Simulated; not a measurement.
# Gd3S3I3, PBE: a self-consistent calculation at fixed positions

Program: an electronic-structure code (development build), plane waves with its own PAW datasets. The cell matches entry 1008318 of the Crystallography Open Database, at 1.004 times its volume per atom.

## Input

Lengths are in Å, energies in eV and positions fractional. Keys for the starting density, mixing and convergence are left out.

```yaml
crystal:
  lattice:
    - [10.75007324, 0.0, 0.0]
    - [-5.37503662, 9.30983176, 0.0]
    - [0.0, 0.0, 4.1840883]
  atoms:
    - { symbol: Gd, position: [0.814, 0.179, 0.5] }
    - { symbol: Gd, position: [0.365, 0.186, 0.5] }
    - { symbol: Gd, position: [0.821, 0.635, 0.5] }
    - { symbol: S, position: [0.184, 0.368, 0.5] }
    - { symbol: S, position: [0.184, 0.816, 0.5] }
    - { symbol: S, position: [0.632, 0.816, 0.5] }
    - { symbol: I, position: [0.517, 0.498, 0.0] }
    - { symbol: I, position: [0.981, 0.483, 0.0] }
    - { symbol: I, position: [0.502, 0.019, 0.0] }
kpoints:
  mp_grid: { grid: [2, 2, 4], shift: [0.0, 0.0, 0.5] }
magnetization:
  spin_polarized: true
scf:
  occupations: { method: fermi_dirac }
hamiltonian:
  pseudopotentials: { kind: paw }
  xc: pbe
basis:
  ecutwfc: 420
```

## Result

- Free energy: -53244.1518 eV per cell, -5916.0169 eV per atom (its zero depends on the PAW datasets)
- Energy extrapolated to zero smearing: -53243.9128 eV per cell
- Valence electrons: 123
- k-points at the start of the run: 4
- Spin: collinear
- Total spin moment of the cell: about 19.2 μB

Electrons near each atom are the smooth valence density's integral over a sphere (radii in Å: Gd 1.40, S 1.32, I 1.40). The spheres may overlap, only waves up to 11 Å⁻¹ are summed, and the values aren't ionic charges. The spin moments are the program's own, from other spheres that don't overlap.

| Atom | Electrons | Spin moment, μB |
|---|---|---|
| Gd 1 | 15.50 | 6.83 |
| Gd 2 | 15.50 | 6.83 |
| Gd 3 | 15.50 | 6.83 |
| S 4 | 4.95 | -0.53 |
| S 5 | 4.95 | -0.53 |
| S 6 | 4.95 | -0.53 |
| I 7 | 14.99 | -0.06 |
| I 8 | 14.99 | -0.06 |
| I 9 | 14.99 | -0.06 |

Long-wave Fourier components of the smooth valence density, as its integral over the cell times exp(-iG·r), in electrons:

| h k l | d, Å | Re | Im |
|---|---|---|---|
| 0 1 0 | 9.310 | -12.6 | -15.3 |
| 1 0 0 | 9.310 | -12.6 | 15.3 |
| 1 -1 0 | 9.310 | -12.6 | -15.3 |
| 1 1 0 | 5.375 | -31.2 | -1.40 |
| 1 -2 0 | 5.375 | -31.2 | -1.40 |
| 2 -1 0 | 5.375 | -31.2 | 1.40 |
| 0 2 0 | 4.655 | 13.4 | -23.0 |
| 2 0 0 | 4.655 | 13.4 | 23.0 |
| 2 -2 0 | 4.655 | 13.4 | -23.0 |
| 0 0 1 | 4.184 | -12.8 | 0.00 |
| 0 1 1 | 3.816 | -14.7 | 6.11 |
| 0 1 -1 | 3.816 | -14.7 | 6.11 |
| 1 0 1 | 3.816 | -14.7 | -6.11 |
| 1 0 -1 | 3.816 | -14.7 | -6.11 |

This state isn't known to be the ground state.
